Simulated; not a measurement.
# Fe2Rb2S4, r2SCAN +U: a self-consistent calculation at fixed positions

Program: an electronic-structure code (development build), plane waves with its own PAW datasets. The cell matches entry 1008341 of the Crystallography Open Database, at 0.967 times its volume per atom.

## Input

Lengths are in Å, energies in eV and positions fractional. Keys for the starting density, mixing and convergence are left out.

```yaml
crystal:
  lattice:
    - [3.58172795, 5.81480803, 0.0]
    - [3.58172795, -5.81480803, 0.0]
    - [2.02048017, 0.0, -5.00086344]
  atoms:
    - { symbol: Fe, position: [0.0, 0.0, 0.75], spin: 4.0 }
    - { symbol: Fe, position: [0.0, 0.0, 0.25], spin: 4.0 }
    - { symbol: Rb, position: [0.355, 0.645, 0.75] }
    - { symbol: Rb, position: [0.645, 0.355, 0.25] }
    - { symbol: S, position: [0.312, 0.106, 0.9] }
    - { symbol: S, position: [0.894, 0.688, 0.6] }
    - { symbol: S, position: [0.688, 0.894, 0.1] }
    - { symbol: S, position: [0.106, 0.312, 0.4] }
kpoints:
  mp_grid: { grid: [3, 3, 4], shift: [0.5, 0.5, 0.5] }
magnetization:
  spin_polarized: true
scf:
  occupations: { method: fermi_dirac, width: 0.0793 }
hamiltonian:
  pseudopotentials: { kind: paw }
  xc: r2scan
  hubbard:
    projectors: all-electron-ortho-atomic
    sites: [{ species: Fe, l: d, u_eff: 3.4 }]
basis:
  ecutwfc: 500
```

## Result

- Free energy: -19155.8298 eV per cell, -2394.4787 eV per atom (its zero depends on the PAW datasets)
- Energy extrapolated to zero smearing: -19155.8297 eV per cell
- Valence electrons: 74
- k-points at the start of the run: 18 (the crystal's symmetry wasn't imposed)
- Spin: collinear
- Total spin moment of the cell: about 0.0 μB

Electrons near each atom are the smooth valence density's integral over a sphere (radii in Å: Fe 1.40, Rb 1.40, S 1.32). The spheres may overlap, only waves up to 11 Å⁻¹ are summed, and the values aren't ionic charges. The spin moments are the program's own, from other spheres that don't overlap.

| Atom | Electrons | Spin moment, μB |
|---|---|---|
| Fe 1 | 15.62 | -3.62 |
| Fe 2 | 15.62 | 3.62 |
| Rb 3 | 7.47 | 0.00 |
| Rb 4 | 7.47 | 0.00 |
| S 5 | 5.41 | 0.00 |
| S 6 | 5.41 | 0.00 |
| S 7 | 5.41 | -0.01 |
| S 8 | 5.41 | -0.01 |

Long-wave Fourier components of the smooth valence density, as its integral over the cell times exp(-iG·r), in electrons:

| h k l | d, Å | Re | Im |
|---|---|---|---|
| 1 -1 0 | 5.815 | 30.4 | 0.00 |
| 1 0 0 | 5.768 | 23.9 | 0.00 |
| 0 1 0 | 5.768 | 23.9 | 0.00 |
| 1 0 1 | 4.589 | 3.06 | 0.00 |
| 0 1 1 | 4.589 | -3.06 | 0.00 |
| 1 -1 1 | 3.792 | -2.04 | 0.00 |
| 1 -1 -1 | 3.792 | 2.04 | 0.00 |
| 2 -1 0 | 3.348 | 31.2 | 0.00 |
| 1 -2 0 | 3.348 | 31.2 | 0.00 |
| 1 1 0 | 3.321 | 22.3 | 0.00 |
| 0 1 -1 | 3.286 | 14.3 | 0.00 |
| 1 0 -1 | 3.286 | -14.3 | 0.00 |
| 2 -1 1 | 3.062 | -3.06 | 0.00 |
| 1 -2 -1 | 3.062 | 3.06 | 0.00 |

This state isn't known to be the ground state.
